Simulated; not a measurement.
# Ag2Tm2S4, PBE: a self-consistent calculation at fixed positions

Program: an electronic-structure code (development build), plane waves with its own PAW datasets. The cell is a known structure type with other elements put in, at an estimated volume. It was generated, and needn't be a real material.

## Input

Lengths are in Å, energies in eV and positions fractional. Keys for the starting density, mixing and convergence are left out.

```yaml
crystal:
  lattice:
    - [0.0, 5.42624168, 0.0]
    - [5.42624168, 0.0, 0.0]
    - [2.71312084, 2.71312084, -5.97889592]
  atoms:
    - { symbol: Ag, position: [0.02, 0.02, 0.96] }
    - { symbol: Ag, position: [0.77, 0.27, 0.46] }
    - { symbol: Tm, position: [0.52, 0.52, 0.96] }
    - { symbol: Tm, position: [0.27, 0.77, 0.46] }
    - { symbol: S, position: [0.21, 0.21, 0.58] }
    - { symbol: S, position: [0.96, 0.46, 0.08] }
    - { symbol: S, position: [0.75, 0.75, 0.5] }
    - { symbol: S, position: [0.5, 0.0, 0.0] }
kpoints:
  mp_grid: { grid: [4, 4, 3], shift: [0.5, 0.5, 0.0] }
magnetization:
  spin_polarized: true
scf:
  occupations: { method: fermi_dirac }
hamiltonian:
  pseudopotentials: { kind: paw }
  xc: pbe
basis:
  ecutwfc: 420
```

## Result

- Free energy: -44620.7029 eV per cell, -5577.5879 eV per atom (its zero depends on the PAW datasets)
- Energy extrapolated to zero smearing: -44620.4592 eV per cell
- Valence electrons: 108
- k-points at the start of the run: 24 (the crystal's symmetry wasn't imposed)
- Spin: collinear
- Total spin moment of the cell: about 3.2 μB

Electrons near each atom are the smooth valence density's integral over a sphere (radii in Å: Ag 1.40, Tm 1.40, S 1.32). The spheres may overlap, only waves up to 11 Å⁻¹ are summed, and the values aren't ionic charges. The spin moments are the program's own, from other spheres that don't overlap.

| Atom | Electrons | Spin moment, μB |
|---|---|---|
| Ag 1 | 18.02 | 0.02 |
| Ag 2 | 18.02 | 0.02 |
| Tm 3 | 20.76 | 1.48 |
| Tm 4 | 20.76 | 1.48 |
| S 5 | 5.41 | 0.03 |
| S 6 | 5.41 | 0.03 |
| S 7 | 5.36 | 0.03 |
| S 8 | 5.36 | 0.03 |

Long-wave Fourier components of the smooth valence density, as the integral over the cell of the density times exp(-iG·r), in electrons:

| h k l | d, Å | Re | Im |
|---|---|---|---|
| 0 1 0 | 4.941 | -1.53 | 2.63 |
| 0 1 1 | 4.941 | -1.53 | -2.63 |
| 1 0 0 | 4.941 | -2.63 | -1.53 |
| 1 0 1 | 4.941 | -2.63 | 1.53 |
| 1 1 0 | 3.229 | 46.1 | -17.7 |
| 1 -1 1 | 3.229 | 46.1 | 17.7 |
| 1 -1 -1 | 3.229 | 46.1 | -17.7 |
| 1 1 2 | 3.229 | 46.1 | 17.7 |
| 0 1 -1 | 3.212 | -5.26 | -4.56 |
| 1 0 -1 | 3.212 | -4.56 | 5.26 |
| 0 1 2 | 3.212 | -5.26 | 4.56 |
| 1 0 2 | 3.212 | -4.56 | -5.26 |
| 0 0 2 | 2.989 | 57.8 | 22.8 |
| 0 2 1 | 2.713 | 61.6 | 0.00 |

This state isn't known to be the ground state. An open f shell has many self-consistent states, and a run often ends in a higher one.
